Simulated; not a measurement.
# Sr2CrBrF2, PBE with spin-orbit coupling: a self-consistent calculation at fixed positions

Program: an electronic-structure code (development build), plane waves with its own PAW datasets. The cell is a known structure type with other elements put in, at an estimated volume. It was generated, and needn't be a real material.

## Input

Lengths are in Å, energies in eV and positions fractional. Keys for the starting density, mixing and convergence are left out.

```yaml
crystal:
  lattice:
    - [2.067571, 3.581134, 0.0]
    - [-2.067571, 3.581134, 0.0]
    - [-2.067571, 1.193708, 9.76733]
  atoms:
    - { symbol: Sr, position: [0.7467, 0.5066, 0.2401] }
    - { symbol: Sr, position: [0.2533, 0.4934, 0.7599] }
    - { symbol: Cr, position: [0.5, 0.0, 0.5], spin: 3, spin_axis: [0.5, 0.86603, 0.0] }
    - { symbol: Br, position: [0.0, 0.0, 0.0] }
    - { symbol: F, position: [0.436, 0.128, 0.308] }
    - { symbol: F, position: [0.564, 0.872, 0.692] }
kpoints:
  mp_grid: { grid: [5, 5, 2], shift: [0.0, 0.5, 0.0] }
magnetization:
  noncollinear: true
  spin_orbit: true
scf:
  occupations: { method: gaussian, width: 0.2621 }
hamiltonian:
  pseudopotentials: { kind: paw_fr }
  xc: pbe
basis:
  ecutwfc: 420
```

## Result

- Free energy: -14873.1767 eV per cell, -2478.8628 eV per atom (its zero depends on the PAW datasets)
- Energy extrapolated to zero smearing: -14873.1435 eV per cell
- Valence electrons: 55
- k-points at the start of the run: 26
- Spin: spinor wavefunctions
- Total spin moment of the cell: about (1.8, 3.1, 0.0) μB

Electrons near each atom are the smooth valence density's integral over a sphere (radii in Å: Sr 1.40, Cr 1.40, Br 1.40, F 0.96). The spheres may overlap, only waves up to 11 Å⁻¹ are summed, and the values aren't ionic charges. The spin moments are the program's own, under a smooth weight round each atom that overlaps its neighbours', so an atom can show some of a neighbour's spin and they needn't add up to the total.

| Atom | Electrons | Spin moment (x, y, z), μB |
|---|---|---|
| Sr 1 | 8.04 | -0.01, -0.03, 0.00 |
| Sr 2 | 8.04 | -0.01, -0.03, 0.00 |
| Cr 3 | 13.48 | 1.65, 2.86, 0.00 |
| Br 4 | 6.10 | 0.00, 0.00, 0.00 |
| F 5 | 6.77 | 0.11, 0.20, 0.00 |
| F 6 | 6.77 | 0.11, 0.20, 0.00 |

Long-wave Fourier components of the smooth valence density, as its integral over the cell times exp(-iG·r), in electrons:

| h k l | d, Å | Re | Im |
|---|---|---|---|
| 0 0 1 | 9.767 | -10.9 | 0.00 |
| 0 0 2 | 4.884 | -6.37 | 0.00 |
| 1 0 0 | 3.555 | -17.5 | 0.00 |
| 0 1 1 | 3.555 | -17.5 | 0.00 |
| 1 1 0 | 3.555 | -17.5 | 0.00 |
| 1 0 -1 | 3.479 | 11.0 | 0.00 |
| 0 1 0 | 3.479 | 11.0 | 0.00 |
| 1 1 1 | 3.479 | 11.0 | 0.00 |
| 0 0 3 | 3.256 | 1.46 | 0.00 |
| 1 0 1 | 3.217 | 22.4 | 0.00 |
| 0 1 2 | 3.217 | 22.4 | 0.00 |
| 1 1 -1 | 3.217 | 22.4 | 0.00 |
| 1 0 -2 | 3.056 | -2.77 | 0.00 |
| 0 1 -1 | 3.056 | -2.77 | 0.00 |

This state isn't known to be the ground state.
